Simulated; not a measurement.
# Lu2Si2Al, PBE: a self-consistent calculation at fixed positions

Program: an electronic-structure code (development build), plane waves with its own PAW datasets. The cell is strained, with displaced atoms. It was generated, and needn't be a real material.

## Input

Lengths are in Å, energies in eV and positions fractional. Keys for the starting density, mixing and convergence are left out.

```yaml
crystal:
  lattice:
    - [0.012588, 0.011149, 3.948961]
    - [4.249738, -2.80589, 1.979831]
    - [4.212612, 2.769416, -1.953353]
  atoms:
    - { symbol: Lu, position: [0.501945, 0.776993, 0.716856] }
    - { symbol: Lu, position: [0.470961, 0.359459, 0.262584] }
    - { symbol: Si, position: [0.716473, 0.71539, 0.290458] }
    - { symbol: Si, position: [0.183962, 0.318524, 0.702333] }
    - { symbol: Al, position: [0.027704, 0.950587, 0.974497] }
kpoints:
  mp_grid: { grid: [6, 4, 4], shift: [0.0, 0.0, 0.0] }
magnetization:
  spin_polarized: false
scf:
  occupations: { method: gaussian, width: 0.1878 }
  lower_state_search: "off"
hamiltonian:
  pseudopotentials: { kind: paw }
  xc: pbe
basis:
  ecutwfc: 420
```

## Result

- Free energy: -31275.3799 eV per cell, -6255.0760 eV per atom (its zero depends on the PAW datasets)
- Energy extrapolated to zero smearing: -31275.3627 eV per cell
- Valence electrons: 61
- k-points at the start of the run: 52
- Spin: not polarised

Electrons near each atom are the smooth valence density's integral over a sphere (radii in Å: Lu 1.40, Si 1.40, Al 1.40). The spheres may overlap, only waves up to 11 Å⁻¹ are summed, and the values aren't ionic charges.

| Atom | Electrons |
|---|---|
| Lu 1 | 23.11 |
| Lu 2 | 23.08 |
| Si 3 | 3.83 |
| Si 4 | 3.59 |
| Al 5 | 2.44 |

Long-wave Fourier components of the smooth valence density, as its integral over the cell times exp(-iG·r), in electrons:

| h k l | d, Å | Re | Im |
|---|---|---|---|
| 0 1 0 | 4.681 | -9.84 | 5.17 |
| 0 0 1 | 4.643 | -5.74 | -0.14 |
| 0 1 1 | 4.231 | -29.3 | 13.6 |
| 1 1 0 | 3.587 | 3.43 | -2.65 |
| 1 0 -1 | 3.570 | 6.75 | -1.15 |
| 1 0 0 | 3.233 | -34.6 | -3.09 |
| 1 1 -1 | 3.216 | -30.8 | 14.4 |
| 0 1 -1 | 2.793 | 27.6 | -15.2 |
| 1 2 0 | 2.573 | 21.1 | -19.6 |
| 1 1 1 | 2.569 | 28.6 | -8.08 |
| 1 -1 -1 | 2.569 | 24.8 | 11.8 |
| 1 0 -2 | 2.548 | 29.3 | -1.20 |
| 0 2 1 | 2.527 | 12.8 | -13.2 |
| 0 1 2 | 2.509 | 14.9 | -4.58 |

This state isn't known to be the ground state.
